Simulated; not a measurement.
# Gd2, PBE +U: a self-consistent calculation at fixed positions

Program: an electronic-structure code (development build), plane waves with its own PAW datasets. The cell matches entry 1522526 of the Crystallography Open Database, at 0.992 times its volume per atom.

## Input

Lengths are in Å, energies in eV and positions fractional. Keys for the starting density, mixing and convergence are left out.

```yaml
crystal:
  lattice:
    - [0.0, 4.03923438, 0.0]
    - [2.01961719, -2.01961719, 2.01961719]
    - [-4.03923438, 0.0, 4.03923438]
  atoms:
    - { symbol: Gd, position: [0.0, 0.0, 0.0] }
    - { symbol: Gd, position: [0.5, 0.0, 0.5] }
kpoints:
  mp_grid: { grid: [6, 6, 3], shift: [0.0, 0.0, 0.5] }
magnetization:
  spin_polarized: true
scf:
  occupations: { method: gaussian, width: 0.0516 }
hamiltonian:
  pseudopotentials: { kind: paw }
  xc: pbe
  hubbard:
    projectors: all-electron-ortho-atomic
    sites: [{ species: Gd, l: f, u_eff: 3.21 }]
basis:
  ecutwfc: 420
```

## Result

- Free energy: -18664.0915 eV per cell, -9332.0458 eV per atom (its zero depends on the PAW datasets)
- Energy extrapolated to zero smearing: -18664.0899 eV per cell
- Valence electrons: 36
- k-points at the start of the run: 56 (the crystal's symmetry wasn't imposed)
- Spin: collinear
- Total spin moment of the cell: about 15.4 μB

Electrons near each atom are the smooth valence density's integral over a sphere (radii in Å: Gd 1.40). The spheres may overlap, only waves up to 11 Å⁻¹ are summed, and the values aren't ionic charges. The spin moments are the program's own, from other spheres that don't overlap.

| Atom | Electrons | Spin moment, μB |
|---|---|---|
| Gd 1 | 15.71 | 7.41 |
| Gd 2 | 15.71 | 7.41 |

Long-wave Fourier components of the smooth valence density, as its integral over the cell times exp(-iG·r), in electrons:

| h k l | d, Å | Re | Im |
|---|---|---|---|
| 0 0 2 | 2.856 | 19.8 | 0.00 |
| 0 1 0 | 2.856 | 19.8 | 0.00 |
| 1 0 1 | 2.856 | 19.8 | 0.00 |
| 1 0 -1 | 2.856 | 19.8 | 0.00 |
| 1 -1 1 | 2.856 | 19.8 | 0.00 |
| 1 -1 -1 | 2.856 | 19.8 | 0.00 |
| 0 1 2 | 2.020 | 13.3 | 0.00 |
| 0 1 -2 | 2.020 | 13.3 | 0.00 |
| 2 -1 0 | 2.020 | 13.3 | 0.00 |
| 1 0 3 | 1.649 | 9.04 | 0.00 |
| 1 0 -3 | 1.649 | 9.04 | 0.00 |
| 1 1 1 | 1.649 | 9.04 | 0.00 |
| 1 1 -1 | 1.649 | 9.04 | 0.00 |
| 1 -2 1 | 1.649 | 9.04 | 0.00 |

This state isn't known to be the ground state.
